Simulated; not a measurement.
# InAg2, revPBE: a self-consistent calculation at fixed positions

Program: an electronic-structure code (development build), plane waves with its own PAW datasets. The cell is a crystal's, with a point defect. It was generated, and needn't be a real material.

## Input

Lengths are in Å, energies in eV and positions fractional. Keys for the starting density, mixing and convergence are left out.

```yaml
crystal:
  lattice:
    - [-0.001595, 3.411926, 3.408186]
    - [3.417673, -0.003036, 3.409626]
    - [3.415751, 3.411444, -0.001114]
  atoms:
    - { symbol: In, position: [0.99145, 0.003872, 0.047754] }
    - { symbol: Ag, position: [0.24187, 0.235192, 0.274761] }
    - { symbol: Ag, position: [0.747172, 0.753072, 0.762182] }
kpoints:
  mp_grid: { grid: [5, 5, 5], shift: [0.5, 0.5, 0.0] }
magnetization:
  spin_polarized: false
scf:
  occupations: { method: fermi_dirac }
  lower_state_search: "off"
hamiltonian:
  pseudopotentials: { kind: paw }
  xc: revpbe
basis:
  ecutwfc: 420
```

## Result

- Free energy: -20795.7851 eV per cell, -6931.9284 eV per atom (its zero depends on the PAW datasets)
- Energy extrapolated to zero smearing: -20795.7684 eV per cell
- Valence electrons: 51
- k-points at the start of the run: 63
- Spin: not polarised

Electrons near each atom are the smooth valence density's integral over a sphere (radii in Å: In 1.40, Ag 1.40). The spheres may overlap, only waves up to 11 Å⁻¹ are summed, and the values aren't ionic charges.

| Atom | Electrons |
|---|---|
| In 1 | 11.39 |
| Ag 2 | 17.93 |
| Ag 3 | 17.92 |

Long-wave Fourier components of the smooth valence density, as the integral over the cell of the density times exp(-iG·r), in electrons:

| h k l | d, Å | Re | Im |
|---|---|---|---|
| 0 1 0 | 3.944 | 10.8 | -0.16 |
| 1 0 0 | 3.942 | 9.63 | 0.51 |
| 0 0 1 | 3.941 | 7.57 | -2.57 |
| 1 1 1 | 3.939 | 7.82 | -2.41 |
| 0 1 1 | 3.417 | -19.5 | -0.52 |
| 1 0 1 | 3.413 | -19.3 | 0.18 |
| 1 1 0 | 3.409 | -18.9 | -1.71 |
| 1 -1 0 | 2.416 | 27.0 | 0.42 |
| 1 2 1 | 2.414 | 26.6 | -1.92 |
| 1 1 2 | 2.414 | 25.7 | -6.61 |
| 1 0 -1 | 2.414 | 26.3 | 5.22 |
| 0 1 -1 | 2.413 | 26.4 | 4.82 |
| 2 1 1 | 2.411 | 26.8 | -1.51 |
| 0 2 1 | 2.061 | 3.36 | -1.65 |

This state isn't known to be the ground state.
